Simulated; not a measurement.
# Se4Rh2Co, PBE: a self-consistent calculation at fixed positions

Program: an electronic-structure code (development build), plane waves with its own PAW datasets. The cell is a known structure type with other elements put in, then strained and with its atoms displaced. It was generated, and needn't be a real material.

## Input

Lengths are in Å, energies in eV and positions fractional. Keys for the starting density, mixing and convergence are left out.

```yaml
crystal:
  lattice:
    - [0.003986, 3.620197, -0.005145]
    - [6.149155, -1.80337, 0.005127]
    - [2.977963, 0.011055, -5.494901]
  atoms:
    - { symbol: Se, position: [0.135078, 0.249761, 0.529406] }
    - { symbol: Se, position: [0.884673, 0.766861, 0.45221] }
    - { symbol: Se, position: [0.636377, 0.2722, 0.018593] }
    - { symbol: Se, position: [0.36405, 0.718618, 0.989864] }
    - { symbol: Rh, position: [0.726864, 0.460867, 0.295095] }
    - { symbol: Rh, position: [0.241543, 0.522047, 0.721112] }
    - { symbol: Co, position: [0.00432, 0.01177, 0.994165] }
kpoints:
  mp_grid: { grid: [5, 4, 4], shift: [0.5, 0.5, 0.5] }
magnetization:
  spin_polarized: false
scf:
  occupations: { method: fermi_dirac }
  lower_state_search: "off"
hamiltonian:
  pseudopotentials: { kind: paw }
  xc: pbe
basis:
  ecutwfc: 420
```

## Result

- Free energy: -39809.9521 eV per cell, -5687.1360 eV per atom (its zero depends on the PAW datasets)
- Energy extrapolated to zero smearing: -39809.8695 eV per cell
- Valence electrons: 115
- k-points at the start of the run: 40
- Spin: not polarised

Electrons near each atom are the smooth valence density's integral over a sphere (radii in Å: Se 1.40, Rh 1.40, Co 1.39). The spheres may overlap, only waves up to 11 Å⁻¹ are summed, and the values aren't ionic charges.

| Atom | Electrons |
|---|---|
| Se 1 | 15.37 |
| Se 2 | 15.16 |
| Se 3 | 15.19 |
| Se 4 | 15.17 |
| Rh 5 | 16.68 |
| Rh 6 | 16.53 |
| Co 7 | 16.67 |

Long-wave Fourier components of the smooth valence density, as its integral over the cell times exp(-iG·r), in electrons:

| h k l | d, Å | Re | Im |
|---|---|---|---|
| 0 0 1 | 5.496 | 9.34 | -1.39 |
| 0 1 0 | 5.409 | -16.4 | -2.86 |
| 0 1 1 | 5.326 | 14.5 | -0.56 |
| 1 0 0 | 3.434 | 13.4 | -1.47 |
| 1 -1 0 | 3.433 | 12.5 | 0.76 |
| 0 1 -1 | 3.173 | 13.8 | 0.17 |
| 1 0 1 | 3.137 | 10.1 | 1.58 |
| 1 -1 -1 | 3.127 | 9.81 | 3.17 |
| 0 1 2 | 3.123 | 17.2 | -1.45 |
| 0 2 1 | 3.075 | 17.7 | -2.89 |
| 0 0 2 | 2.748 | 32.4 | 3.70 |
| 1 -1 1 | 2.735 | -38.6 | 1.06 |
| 1 0 -1 | 2.729 | -38.6 | -1.93 |
| 0 2 0 | 2.705 | -9.18 | 1.19 |

This state isn't known to be the ground state.
